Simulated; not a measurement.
# Bi2S8Ag2, a composed functional: a self-consistent calculation at fixed positions

Program: an electronic-structure code (development build), plane waves with its own PAW datasets. The cell is a slab in vacuum. It was generated, and needn't be a real material.

## Input

Lengths are in Å, energies in eV and positions fractional. Keys for the starting density, mixing and convergence are left out.

```yaml
crystal:
  lattice:
    - [8.512693, 0.0, 0.0]
    - [-1.131891, -4.238849, 0.0]
    - [0.0, 0.0, 26.43716]
  atoms:
    - { symbol: Bi, position: [0.996387, 0.923352, 0.051981] }
    - { symbol: Bi, position: [0.976157, 0.372138, 0.361675] }
    - { symbol: S, position: [0.014954, 0.161888, 0.130453] }
    - { symbol: S, position: [0.032396, 0.66184, 0.448082] }
    - { symbol: S, position: [0.270721, 0.703646, 0.045183] }
    - { symbol: S, position: [0.251001, 0.182485, 0.359107] }
    - { symbol: S, position: [0.995763, 0.741523, 0.265362] }
    - { symbol: S, position: [0.980008, 0.186251, 0.582931] }
    - { symbol: S, position: [0.723537, 0.492068, 0.048493] }
    - { symbol: S, position: [0.723724, 0.962361, 0.359822] }
    - { symbol: Ag, position: [0.528416, 0.937915, 0.19708] }
    - { symbol: Ag, position: [0.498991, 0.441959, 0.515845] }
kpoints:
  mp_grid: { grid: [3, 4, 1], shift: [0.0, 0.0, 0.0] }
magnetization:
  spin_polarized: false
scf:
  occupations: { method: fermi_dirac }
  lower_state_search: "off"
hamiltonian:
  pseudopotentials: { kind: paw }
  xc: { exchange: rpbe, correlation: lda }
basis:
  ecutwfc: 420
```

## Result

- Free energy: -47694.2207 eV per cell, -3974.5184 eV per atom (its zero depends on the PAW datasets)
- Energy extrapolated to zero smearing: -47693.7247 eV per cell
- Valence electrons: 116
- k-points at the start of the run: 7
- Spin: not polarised

Electrons near each atom are the smooth valence density's integral over a sphere (radii in Å: Bi 1.40, S 1.32, Ag 1.40). The spheres may overlap, only waves up to 11 Å⁻¹ are summed, and the values aren't ionic charges.

| Atom | Electrons |
|---|---|
| Bi 1 | 12.78 |
| Bi 2 | 12.69 |
| S 3 | 5.20 |
| S 4 | 4.98 |
| S 5 | 4.94 |
| S 6 | 4.95 |
| S 7 | 4.87 |
| S 8 | 4.77 |
| S 9 | 5.01 |
| S 10 | 5.13 |
| Ag 11 | 17.66 |
| Ag 12 | 17.66 |

Long-wave Fourier components of the smooth valence density, as its integral over the cell times exp(-iG·r), in electrons:

| h k l | d, Å | Re | Im |
|---|---|---|---|
| 0 0 1 | 26.437 | -11.6 | -53.8 |
| 0 0 2 | 13.219 | 21.3 | -10.8 |
| 0 0 3 | 8.812 | -1.89 | -14.2 |
| 1 0 0 | 8.225 | 10.5 | 4.48 |
| 1 0 1 | 7.853 | 12.1 | -6.56 |
| 1 0 -1 | 7.853 | 4.70 | 6.92 |
| 1 0 2 | 6.983 | 5.59 | 9.62 |
| 1 0 -2 | 6.983 | 3.51 | -16.2 |
| 0 0 4 | 6.609 | 4.13 | -20.4 |
| 1 0 3 | 6.013 | 38.1 | -26.2 |
| 1 0 -3 | 6.013 | 42.2 | 26.1 |
| 0 0 5 | 5.287 | 8.25 | 5.54 |
| 1 0 4 | 5.152 | -27.9 | -24.5 |
| 1 0 -4 | 5.152 | -27.1 | 21.9 |

This state isn't known to be the ground state.
